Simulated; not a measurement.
# Si4As8Sb, a composed functional: a self-consistent calculation at fixed positions

Program: an electronic-structure code (development build), plane waves with its own PAW datasets. The cell is a crystal's, with a point defect. It was generated, and needn't be a real material.

## Input

Lengths are in Å, energies in eV and positions fractional. Keys for the starting density, mixing and convergence are left out.

```yaml
crystal:
  lattice:
    - [6.269286, -0.046538, 0.233492]
    - [-0.046538, 6.244675, -0.127302]
    - [0.233492, -0.127302, 6.45317]
  atoms:
    - { symbol: Si, position: [0.975112, 0.020743, 0.027445] }
    - { symbol: Si, position: [0.48733, 0.985746, 0.517389] }
    - { symbol: Si, position: [0.518752, 0.478412, 0.019304] }
    - { symbol: Si, position: [0.019384, 0.536066, 0.500634] }
    - { symbol: As, position: [0.346538, 0.379917, 0.392736] }
    - { symbol: As, position: [0.109713, 0.609713, 0.902037] }
    - { symbol: As, position: [0.888091, 0.126973, 0.604977] }
    - { symbol: As, position: [0.602981, 0.916648, 0.136749] }
    - { symbol: As, position: [0.624666, 0.593625, 0.622576] }
    - { symbol: As, position: [0.863144, 0.403409, 0.113079] }
    - { symbol: As, position: [0.144538, 0.931363, 0.419752] }
    - { symbol: As, position: [0.401943, 0.111227, 0.882157] }
    - { symbol: Sb, position: [0.174037, 0.245933, 0.67293] }
kpoints:
  mp_grid: { grid: [3, 3, 3], shift: [0.0, 0.5, 0.5] }
magnetization:
  spin_polarized: false
scf:
  occupations: { method: fermi_dirac }
  lower_state_search: "off"
hamiltonian:
  pseudopotentials: { kind: paw }
  xc: { exchange: r2scan, correlation: pbe }
basis:
  ecutwfc: 500
```

## Result

- Free energy: -47953.1158 eV per cell, -3688.7012 eV per atom (its zero depends on the PAW datasets)
- Energy extrapolated to zero smearing: -47953.0312 eV per cell
- Valence electrons: 151
- k-points at the start of the run: 14
- Spin: not polarised

Electrons near each atom are the smooth valence density's integral over a sphere (radii in Å: Si 1.40, As 1.40, Sb 1.40). The spheres may overlap, only waves up to 11 Å⁻¹ are summed, and the values aren't ionic charges.

| Atom | Electrons |
|---|---|
| Si 1 | 3.11 |
| Si 2 | 3.46 |
| Si 3 | 3.19 |
| Si 4 | 3.48 |
| As 5 | 14.53 |
| As 6 | 14.11 |
| As 7 | 14.91 |
| As 8 | 14.07 |
| As 9 | 13.93 |
| As 10 | 14.23 |
| As 11 | 14.47 |
| As 12 | 14.53 |
| Sb 13 | 14.49 |

Long-wave Fourier components of the smooth valence density, as its integral over the cell times exp(-iG·r), in electrons:

| h k l | d, Å | Re | Im |
|---|---|---|---|
| 0 0 1 | 6.436 | -8.77 | 11.6 |
| 1 0 0 | 6.256 | 4.65 | -12.7 |
| 0 1 0 | 6.241 | 1.53 | -19.5 |
| 1 0 1 | 4.659 | 3.49 | 15.7 |
| 0 1 -1 | 4.571 | -12.7 | 9.41 |
| 1 -1 0 | 4.447 | 5.76 | 1.68 |
| 0 1 1 | 4.395 | 4.83 | 5.55 |
| 1 1 0 | 4.391 | -14.1 | -9.27 |
| 1 0 -1 | 4.331 | -12.8 | 4.15 |
| 1 -1 1 | 3.803 | -39.9 | 4.84 |
| 1 1 1 | 3.667 | -21.7 | 5.24 |
| 1 1 -1 | 3.588 | -29.3 | 12.1 |
| 1 -1 -1 | 3.529 | -39.6 | -14.1 |
| 0 0 2 | 3.218 | 14.8 | -10.6 |

This state isn't known to be the ground state.
